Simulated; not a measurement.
# Ru4Ge4Lu4, a composed functional: a self-consistent calculation at fixed positions

Program: an electronic-structure code (development build), plane waves with its own PAW datasets. The cell is strained, with displaced atoms. It was generated, and needn't be a real material.

## Input

Lengths are in Å, energies in eV and positions fractional. Keys for the starting density, mixing and convergence are left out.

```yaml
crystal:
  lattice:
    - [6.718669, -0.0017, 0.07387]
    - [-0.001054, 4.219087, 0.027292]
    - [0.078536, 0.04681, 7.017024]
  atoms:
    - { symbol: Ru, position: [0.109489, 0.284896, 0.588603] }
    - { symbol: Ru, position: [0.311716, 0.757043, 0.091301] }
    - { symbol: Ru, position: [0.691641, 0.247862, 0.905987] }
    - { symbol: Ru, position: [0.863563, 0.761, 0.466223] }
    - { symbol: Ge, position: [0.785582, 0.244097, 0.624585] }
    - { symbol: Ge, position: [0.760074, 0.756423, 0.121556] }
    - { symbol: Ge, position: [0.293903, 0.163849, 0.881492] }
    - { symbol: Ge, position: [0.232669, 0.729562, 0.374981] }
    - { symbol: Lu, position: [0.505652, 0.210836, 0.310176] }
    - { symbol: Lu, position: [0.969954, 0.702653, 0.811204] }
    - { symbol: Lu, position: [0.986717, 0.28426, 0.208754] }
    - { symbol: Lu, position: [0.511286, 0.787404, 0.708248] }
kpoints:
  mp_grid: { grid: [3, 4, 3], shift: [0.0, 0.5, 0.5] }
magnetization:
  spin_polarized: false
scf:
  occupations: { method: methfessel_paxton, width: 0.0146 }
  lower_state_search: "off"
hamiltonian:
  pseudopotentials: { kind: paw }
  xc:
    exchange: { pbe: { weight: 1.0, kappa: 0.702, mu: 0.2097 } }
    correlation: pbesol
basis:
  ecutwfc: 420
```

## Result

- Free energy: -99611.5013 eV per cell, -8300.9584 eV per atom (its zero depends on the PAW datasets)
- Energy extrapolated to zero smearing: -99611.5013 eV per cell
- Valence electrons: 220
- k-points at the start of the run: 18
- Spin: not polarised

Electrons near each atom are the smooth valence density's integral over a sphere (radii in Å: Ru 1.40, Ge 1.40, Lu 1.40). The spheres may overlap, only waves up to 11 Å⁻¹ are summed, and the values aren't ionic charges.

| Atom | Electrons |
|---|---|
| Ru 1 | 15.62 |
| Ru 2 | 15.72 |
| Ru 3 | 15.77 |
| Ru 4 | 15.63 |
| Ge 5 | 14.49 |
| Ge 6 | 13.40 |
| Ge 7 | 13.51 |
| Ge 8 | 13.92 |
| Lu 9 | 23.02 |
| Lu 10 | 23.48 |
| Lu 11 | 23.22 |
| Lu 12 | 23.25 |

Long-wave Fourier components of the smooth valence density, as its integral over the cell times exp(-iG·r), in electrons:

| h k l | d, Å | Re | Im |
|---|---|---|---|
| 0 0 1 | 7.015 | -1.63 | 4.58 |
| 1 0 0 | 6.717 | 11.2 | 10.7 |
| 1 0 1 | 4.907 | -13.5 | -1.09 |
| 1 0 -1 | 4.799 | 7.13 | -1.04 |
| 0 1 0 | 4.219 | 3.58 | 1.56 |
| 0 1 1 | 3.637 | -19.5 | 5.38 |
| 0 1 -1 | 3.595 | 21.3 | 1.81 |
| 1 -1 0 | 3.574 | -26.1 | -2.15 |
| 1 1 0 | 3.571 | -17.3 | -2.30 |
| 0 0 2 | 3.508 | -34.7 | 1.95 |
| 2 0 0 | 3.359 | 17.9 | 15.4 |
| 1 1 1 | 3.213 | 7.39 | -13.6 |
| 1 -1 1 | 3.185 | -0.38 | -6.35 |
| 1 -1 -1 | 3.184 | -2.20 | -13.6 |

This state isn't known to be the ground state.
